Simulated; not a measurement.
# Cu5Y, a composed functional: a self-consistent calculation at fixed positions

Program: an electronic-structure code (development build), plane waves with its own PAW datasets. The cell is strained, with displaced atoms. It was generated, and needn't be a real material.

## Input

Lengths are in Å, energies in eV and positions fractional. Keys for the starting density, mixing and convergence are left out.

```yaml
crystal:
  lattice:
    - [5.004909, 0.007666, 0.007404]
    - [-2.495815, 4.330723, -0.005689]
    - [0.006061, -0.001878, 4.083283]
  atoms:
    - { symbol: Cu, position: [0.492146, 0.992068, 0.491231] }
    - { symbol: Cu, position: [0.488826, 0.504201, 0.510466] }
    - { symbol: Cu, position: [0.993932, 0.492738, 0.499286] }
    - { symbol: Cu, position: [0.337934, 0.670767, 0.999989] }
    - { symbol: Cu, position: [0.667664, 0.327256, 0.006607] }
    - { symbol: "Y", position: [0.002335, 0.011034, 0.988982] }
kpoints:
  mp_grid: { grid: [4, 4, 5], shift: [0.5, 0.0, 0.0] }
magnetization:
  spin_polarized: false
scf:
  occupations: { method: gaussian, width: 0.0336 }
  lower_state_search: "off"
hamiltonian:
  pseudopotentials: { kind: paw }
  xc: { exchange: { slater: 0.34, b88: 0.66 }, correlation: pbe }
basis:
  ecutwfc: 420
```

## Result

- Free energy: -36791.3626 eV per cell, -6131.8938 eV per atom (its zero depends on the PAW datasets)
- Energy extrapolated to zero smearing: -36791.3609 eV per cell
- Valence electrons: 106
- k-points at the start of the run: 40
- Spin: not polarised

Electrons near each atom are the smooth valence density's integral over a sphere (radii in Å: Cu 1.40, Y 1.40). The spheres may overlap, only waves up to 11 Å⁻¹ are summed, and the values aren't ionic charges.

| Atom | Electrons |
|---|---|
| Cu 1 | 18.85 |
| Cu 2 | 18.83 |
| Cu 3 | 18.84 |
| Cu 4 | 18.79 |
| Cu 5 | 18.76 |
| Y 6 | 8.84 |

Long-wave Fourier components of the smooth valence density, as its integral over the cell times exp(-iG·r), in electrons:

| h k l | d, Å | Re | Im |
|---|---|---|---|
| 1 0 0 | 4.340 | -26.1 | -1.16 |
| 0 1 0 | 4.335 | -24.9 | -0.11 |
| 1 -1 0 | 4.329 | -26.5 | 2.55 |
| 0 0 1 | 4.083 | -9.22 | -0.09 |
| 1 0 1 | 2.977 | 5.35 | 1.79 |
| 1 -1 1 | 2.975 | 4.10 | 1.63 |
| 0 1 -1 | 2.974 | 6.45 | 0.18 |
| 1 0 -1 | 2.971 | 4.21 | 0.92 |
| 0 1 1 | 2.971 | 5.45 | -1.93 |
| 1 -1 -1 | 2.966 | 5.32 | -3.36 |
| 1 1 0 | 2.506 | 17.4 | -2.48 |
| 2 -1 0 | 2.502 | 17.4 | -2.89 |
| 1 -2 0 | 2.499 | 17.3 | -1.96 |
| 2 0 0 | 2.170 | 27.6 | 4.10 |

This state isn't known to be the ground state.
